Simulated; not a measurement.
# Er3Bi3Rh3, PBE: a self-consistent calculation at fixed positions

Program: an electronic-structure code (development build), plane waves with its own PAW datasets. The cell is a known structure type with other elements put in, at an estimated volume. It was generated, and needn't be a real material.

## Input

Lengths are in Å, energies in eV and positions fractional. Keys for the starting density, mixing and convergence are left out.

```yaml
crystal:
  lattice:
    - [7.726569, 0.0, 0.0]
    - [-3.863285, 6.69141, 0.0]
    - [0.0, 0.0, 3.973575]
  atoms:
    - { symbol: Er, position: [0.585, 0.0, 0.5] }
    - { symbol: Er, position: [0.415, 0.415, 0.5] }
    - { symbol: Er, position: [0.0, 0.585, 0.5] }
    - { symbol: Bi, position: [0.245, 0.0, 0.0] }
    - { symbol: Bi, position: [0.755, 0.755, 0.0] }
    - { symbol: Bi, position: [0.0, 0.245, 0.0] }
    - { symbol: Rh, position: [0.0, 0.0, 0.5] }
    - { symbol: Rh, position: [0.3333, 0.6667, 0.0] }
    - { symbol: Rh, position: [0.6667, 0.3333, 0.0] }
kpoints:
  mp_grid: { grid: [3, 3, 5], shift: [0.0, 0.0, 0.5] }
magnetization:
  spin_polarized: false
scf:
  occupations: { method: fermi_dirac }
  lower_state_search: "off"
hamiltonian:
  pseudopotentials: { kind: paw }
  xc: pbe
basis:
  ecutwfc: 420
```

## Result

- Free energy: -92662.1270 eV per cell, -10295.7919 eV per atom (its zero depends on the PAW datasets)
- Energy extrapolated to zero smearing: -92661.2284 eV per cell
- Valence electrons: 162
- k-points at the start of the run: 12
- Spin: not polarised

Electrons near each atom are the smooth valence density's integral over a sphere (radii in Å: Er 1.40, Bi 1.40, Rh 1.40). The spheres may overlap, only waves up to 11 Å⁻¹ are summed, and the values aren't ionic charges.

| Atom | Electrons |
|---|---|
| Er 1 | 19.99 |
| Er 2 | 19.99 |
| Er 3 | 19.99 |
| Bi 4 | 13.00 |
| Bi 5 | 12.99 |
| Bi 6 | 13.00 |
| Rh 7 | 16.44 |
| Rh 8 | 16.18 |
| Rh 9 | 16.18 |

Long-wave Fourier components of the smooth valence density, as its integral over the cell times exp(-iG·r), in electrons:

| h k l | d, Å | Re | Im |
|---|---|---|---|
| 1 0 0 | 6.691 | -0.61 | 0.00 |
| 0 1 0 | 6.691 | -0.61 | 0.00 |
| 1 -1 0 | 6.691 | -0.62 | 0.00 |
| 0 0 1 | 3.974 | -7.31 | 0.00 |
| 1 1 0 | 3.863 | 8.45 | 12.5 |
| 2 -1 0 | 3.863 | 8.45 | -12.5 |
| 1 -2 0 | 3.863 | 8.45 | 12.5 |
| 0 1 1 | 3.417 | -2.93 | 0.00 |
| 0 1 -1 | 3.417 | -2.93 | 0.00 |
| 1 0 1 | 3.417 | -2.93 | 0.00 |
| 1 0 -1 | 3.417 | -2.93 | 0.00 |
| 1 -1 1 | 3.417 | -2.94 | 0.00 |
| 1 -1 -1 | 3.417 | -2.94 | 0.00 |
| 2 0 0 | 3.346 | 21.7 | 0.00 |

This state isn't known to be the ground state.
